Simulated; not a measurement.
# MgB, r2SCAN: a self-consistent calculation at fixed positions

Program: an electronic-structure code (development build), plane waves with its own PAW datasets. The system is an isolated atom, molecule or cluster in a periodic box.

## Input

Lengths are in Å, energies in eV and positions fractional. Keys for the starting density, mixing and convergence are left out.

```yaml
crystal:
  lattice:
    - [10.272642, 0.0, 0.0]
    - [0.0, 10.272642, 0.0]
    - [0.0, 0.0, 10.272642]
  atoms:
    - { symbol: Mg, position: [0.5, 0.5, 0.350696217], spin: 1.0 }
    - { symbol: B, position: [0.5, 0.5, 0.649303783] }
kpoints:
  mp_grid: { grid: [1, 1, 1], shift: [0.0, 0.0, 0.0] }
magnetization:
  spin_polarized: true
scf:
  occupations: { method: fermi_dirac }
hamiltonian:
  pseudopotentials: { kind: paw }
  xc: r2scan
basis:
  ecutwfc: 500
```

## Result

- Free energy: -2075.5229 eV per cell, -1037.7615 eV per atom (its zero depends on the PAW datasets)
- Energy extrapolated to zero smearing: -2075.5174 eV per cell
- Valence electrons: 13
- k-points at the start of the run: 1 (the crystal's symmetry wasn't imposed)
- Spin: collinear
- Total spin moment of the cell: about 1.0 μB

Electrons near each atom are the smooth valence density's integral over a sphere (radii in Å: Mg 1.40, B 1.15). The spheres may overlap, only waves up to 11 Å⁻¹ are summed, and the values aren't ionic charges. The spin moments are the program's own, from other spheres that don't overlap.

| Atom | Electrons | Spin moment, μB |
|---|---|---|
| Mg 1 | 8.64 | -0.07 |
| B 2 | 1.93 | 0.79 |

Long-wave Fourier components of the smooth valence density, as its integral over the cell times exp(-iG·r), in electrons:

| h k l | d, Å | Re | Im |
|---|---|---|---|
| 0 0 1 | 10.273 | -7.31 | -5.23 |
| 0 1 0 | 10.273 | -12.3 | 0.00 |
| 1 0 0 | 10.273 | -12.3 | 0.00 |
| 0 1 1 | 7.264 | 6.94 | 5.15 |
| 0 1 -1 | 7.264 | 6.94 | -5.15 |
| 1 0 1 | 7.264 | 6.94 | 5.15 |
| 1 0 -1 | 7.264 | 6.94 | -5.15 |
| 1 1 0 | 7.264 | 11.8 | 0.00 |
| 1 -1 0 | 7.264 | 11.6 | 0.00 |
| 1 1 1 | 5.931 | -6.68 | -5.02 |
| 1 1 -1 | 5.931 | -6.68 | 5.02 |
| 1 -1 1 | 5.931 | -6.55 | -5.16 |
| 1 -1 -1 | 5.931 | -6.55 | 5.16 |
| 0 0 2 | 5.136 | -3.14 | 5.88 |

This state isn't known to be the ground state.
